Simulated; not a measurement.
# CuO2Ca2Rb2, PBE with spin-orbit coupling: a self-consistent calculation at fixed positions

Program: an electronic-structure code (development build), plane waves with its own PAW datasets. The cell is a known structure type with other elements put in, at an estimated volume. It was generated, and needn't be a real material.

## Input

Lengths are in Å, energies in eV and positions fractional. Keys for the starting density, mixing and convergence are left out.

```yaml
crystal:
  lattice:
    - [0.0, 4.0386061, 0.0]
    - [4.0386061, 0.0, 0.0]
    - [2.01930256, 2.01930256, -8.99645053]
  atoms:
    - { symbol: Cu, position: [0.0, 0.0, 0.0], spin: 1, spin_axis: [0.21394, 0.21394, -0.95313] }
    - { symbol: O, position: [0.5, 0.0, 0.0] }
    - { symbol: O, position: [0.0, 0.5, 0.0] }
    - { symbol: Ca, position: [0.4097, 0.4097, 0.1806] }
    - { symbol: Ca, position: [0.5903, 0.5903, 0.8194] }
    - { symbol: Rb, position: [0.1707, 0.1707, 0.6586] }
    - { symbol: Rb, position: [0.8293, 0.8293, 0.3414] }
kpoints:
  mp_grid: { grid: [5, 5, 2], shift: [0.0, 0.0, 0.0] }
magnetization:
  noncollinear: true
  spin_orbit: true
scf:
  occupations: { method: cold, width: 0.0617 }
hamiltonian:
  pseudopotentials: { kind: paw_fr }
  xc: pbe
basis:
  ecutwfc: 420
```

## Result

- Free energy: -17927.8741 eV per cell, -2561.1249 eV per atom (its zero depends on the PAW datasets)
- Energy extrapolated to zero smearing: -17927.8741 eV per cell
- Valence electrons: 69
- k-points at the start of the run: 18
- Spin: spinor wavefunctions, with every site's spin moment under 0.01 μB

Electrons near each atom are the smooth valence density's integral over a sphere (radii in Å: Cu 1.40, O 0.95, Ca 1.40, Rb 1.40). The spheres may overlap, only waves up to 11 Å⁻¹ are summed, and the values aren't ionic charges.

| Atom | Electrons |
|---|---|
| Cu 1 | 18.92 |
| O 2 | 5.61 |
| O 3 | 5.61 |
| Ca 4 | 8.49 |
| Ca 5 | 8.49 |
| Rb 6 | 7.55 |
| Rb 7 | 7.55 |

Long-wave Fourier components of the smooth valence density, as its integral over the cell times exp(-iG·r), in electrons:

| h k l | d, Å | Re | Im |
|---|---|---|---|
| 0 0 1 | 8.996 | 29.0 | 0.00 |
| 0 0 2 | 4.498 | 13.3 | 0.00 |
| 0 1 0 | 3.941 | 9.79 | 0.00 |
| 1 0 0 | 3.941 | 9.79 | 0.00 |
| 0 1 1 | 3.941 | 9.80 | 0.00 |
| 1 0 1 | 3.941 | 9.80 | 0.00 |
| 0 1 -1 | 3.350 | 7.53 | 0.00 |
| 1 0 -1 | 3.350 | 7.53 | 0.00 |
| 0 1 2 | 3.350 | 7.53 | 0.00 |
| 1 0 2 | 3.350 | 7.53 | 0.00 |
| 0 0 3 | 2.999 | 21.0 | 0.00 |
| 1 -1 0 | 2.856 | 24.0 | 0.00 |
| 1 1 1 | 2.856 | 24.0 | 0.00 |
| 1 1 0 | 2.722 | 5.97 | 0.00 |

This state isn't known to be the ground state.
